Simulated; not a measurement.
# Ho3Al9Br, r2SCAN: a self-consistent calculation at fixed positions

Program: an electronic-structure code (development build), plane waves with its own PAW datasets. The cell is a crystal's, with a point defect. It was generated, and needn't be a real material.

## Input

Lengths are in Å, energies in eV and positions fractional. Keys for the starting density, mixing and convergence are left out.

```yaml
crystal:
  lattice:
    - [6.491563, 0.034787, -0.159044]
    - [-3.215655, 5.643105, 0.004766]
    - [-0.20152, -3.872135, 7.238101]
  atoms:
    - { symbol: Ho, position: [0.00868, 0.000412, 0.977283] }
    - { symbol: Al, position: [0.506822, 0.98046, 0.996025] }
    - { symbol: Al, position: [0.949628, 0.467786, 0.972333] }
    - { symbol: Al, position: [0.515968, 0.495544, 0.994289] }
    - { symbol: Ho, position: [0.204838, 0.444363, 0.662745] }
    - { symbol: Ho, position: [0.804989, 0.576842, 0.350405] }
    - { symbol: Al, position: [0.262793, 0.593111, 0.348545] }
    - { symbol: Al, position: [0.733089, 0.069924, 0.33785] }
    - { symbol: Al, position: [0.271972, 0.024914, 0.310315] }
    - { symbol: Al, position: [0.250637, 0.933346, 0.665195] }
    - { symbol: Al, position: [0.706215, 0.40429, 0.654702] }
    - { symbol: Al, position: [0.699054, 0.979703, 0.66678] }
    - { symbol: Br, position: [0.603362, 0.149861, 0.85496] }
kpoints:
  mp_grid: { grid: [4, 4, 3], shift: [0.0, 0.0, 0.5] }
magnetization:
  spin_polarized: false
scf:
  occupations: { method: gaussian, width: 0.0112 }
hamiltonian:
  pseudopotentials: { kind: paw }
  xc: r2scan
total_charge: 2
basis:
  ecutwfc: 500
```

## Result

- Free energy: -41646.6397 eV per cell, -3203.5877 eV per atom (its zero depends on the PAW datasets)
- Energy extrapolated to zero smearing: -41646.6362 eV per cell
- Valence electrons: 95
- k-points at the start of the run: 26
- Spin: not polarised

Electrons near each atom are the smooth valence density's integral over a sphere (radii in Å: Ho 1.40, Al 1.40, Br 1.40). The spheres may overlap, only waves up to 11 Å⁻¹ are summed, and the values aren't ionic charges.

| Atom | Electrons |
|---|---|
| Ho 1 | 18.81 |
| Al 2 | 2.94 |
| Al 3 | 2.62 |
| Al 4 | 1.94 |
| Ho 5 | 18.86 |
| Ho 6 | 18.86 |
| Al 7 | 1.84 |
| Al 8 | 1.86 |
| Al 9 | 1.79 |
| Al 10 | 2.44 |
| Al 11 | 2.00 |
| Al 12 | 2.97 |
| Br 13 | 7.51 |

Long-wave Fourier components of the smooth valence density, as its integral over the cell times exp(-iG·r), in electrons:

| h k l | d, Å | Re | Im |
|---|---|---|---|
| 0 0 1 | 7.180 | 1.13 | 8.72 |
| 0 1 -1 | 5.509 | 19.2 | -7.52 |
| 1 -1 0 | 5.463 | 11.1 | -2.72 |
| 1 0 0 | 5.391 | 21.2 | 2.49 |
| 1 0 -1 | 5.124 | -14.8 | 1.97 |
| 0 1 0 | 4.955 | -9.59 | -2.17 |
| 1 -1 1 | 4.912 | -13.0 | -3.29 |
| 0 1 -2 | 3.954 | 31.6 | -4.97 |
| 1 -1 -1 | 3.942 | 35.3 | 1.14 |
| 1 0 1 | 3.793 | 28.5 | -0.72 |
| 0 0 2 | 3.590 | 2.10 | 9.07 |
| 1 0 -2 | 3.523 | 37.5 | -1.51 |
| 0 1 1 | 3.385 | 40.8 | -0.93 |
| 1 -1 2 | 3.367 | 40.0 | -0.83 |

This state isn't known to be the ground state.
